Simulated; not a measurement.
# Cu2O4, r2SCAN +U: a self-consistent calculation at fixed positions

Program: an electronic-structure code (development build), plane waves with its own PAW datasets. The cell is a known structure type with other elements put in, at an estimated volume. It was generated, and needn't be a real material.

## Input

Lengths are in Å, energies in eV and positions fractional. Keys for the starting density, mixing and convergence are left out.

```yaml
crystal:
  lattice:
    - [0.0, 3.769201, 0.0]
    - [3.769201, 0.0, 0.0]
    - [1.8846, 1.8846, -4.738444]
  atoms:
    - { symbol: Cu, position: [0.0, 0.0, 0.0], spin: 1.0 }
    - { symbol: Cu, position: [0.75, 0.25, 0.5], spin: 1.0 }
    - { symbol: O, position: [0.2081, 0.2081, 0.5838] }
    - { symbol: O, position: [0.9581, 0.4581, 0.0838] }
    - { symbol: O, position: [0.5419, 0.0419, 0.9162] }
    - { symbol: O, position: [0.7919, 0.7919, 0.4162] }
kpoints:
  mp_grid: { grid: [5, 5, 4], shift: [0.0, 0.0, 0.0] }
magnetization:
  spin_polarized: true
scf:
  occupations: { method: fermi_dirac, width: 0.0362 }
hamiltonian:
  pseudopotentials: { kind: paw }
  xc: r2scan
  hubbard:
    projectors: all-electron-ortho-atomic
    sites: [{ species: Cu, l: d, u_eff: 4.82 }]
basis:
  ecutwfc: 500
```

## Result

- Free energy: -15523.3469 eV per cell, -2587.2245 eV per atom (its zero depends on the PAW datasets)
- Energy extrapolated to zero smearing: -15523.3426 eV per cell
- Valence electrons: 62
- k-points at the start of the run: 33
- Spin: collinear
- Total spin moment of the cell: about 6.0 μB

Electrons near each atom are the smooth valence density's integral over a sphere (radii in Å: Cu 1.40, O 0.95). The spheres may overlap, only waves up to 11 Å⁻¹ are summed, and the values aren't ionic charges. The spin moments are the program's own, from other spheres that don't overlap.

| Atom | Electrons | Spin moment, μB |
|---|---|---|
| Cu 1 | 19.56 | 0.98 |
| Cu 2 | 19.56 | 0.98 |
| O 3 | 5.53 | 0.94 |
| O 4 | 5.53 | 0.94 |
| O 5 | 5.53 | 0.94 |
| O 6 | 5.53 | 0.94 |

Long-wave Fourier components of the smooth valence density, as its integral over the cell times exp(-iG·r), in electrons:

| h k l | d, Å | Re | Im |
|---|---|---|---|
| 0 1 0 | 3.502 | 17.7 | -17.7 |
| 0 1 1 | 3.502 | 17.7 | 17.7 |
| 1 0 0 | 3.502 | 17.7 | 17.7 |
| 1 0 1 | 3.502 | 17.7 | -17.7 |
| 0 1 2 | 2.421 | 7.66 | -7.66 |
| 1 0 2 | 2.421 | 7.66 | 7.66 |
| 0 1 -1 | 2.421 | 7.66 | 7.66 |
| 1 0 -1 | 2.421 | 7.66 | -7.66 |
| 0 0 2 | 2.369 | 32.5 | 0.00 |
| 1 1 2 | 2.323 | 12.9 | 0.00 |
| 1 1 0 | 2.323 | 12.9 | 0.00 |
| 1 -1 1 | 2.323 | 12.9 | 0.00 |
| 1 -1 -1 | 2.323 | 12.9 | 0.00 |
| 0 2 1 | 1.885 | 32.6 | 0.00 |

This state isn't known to be the ground state.
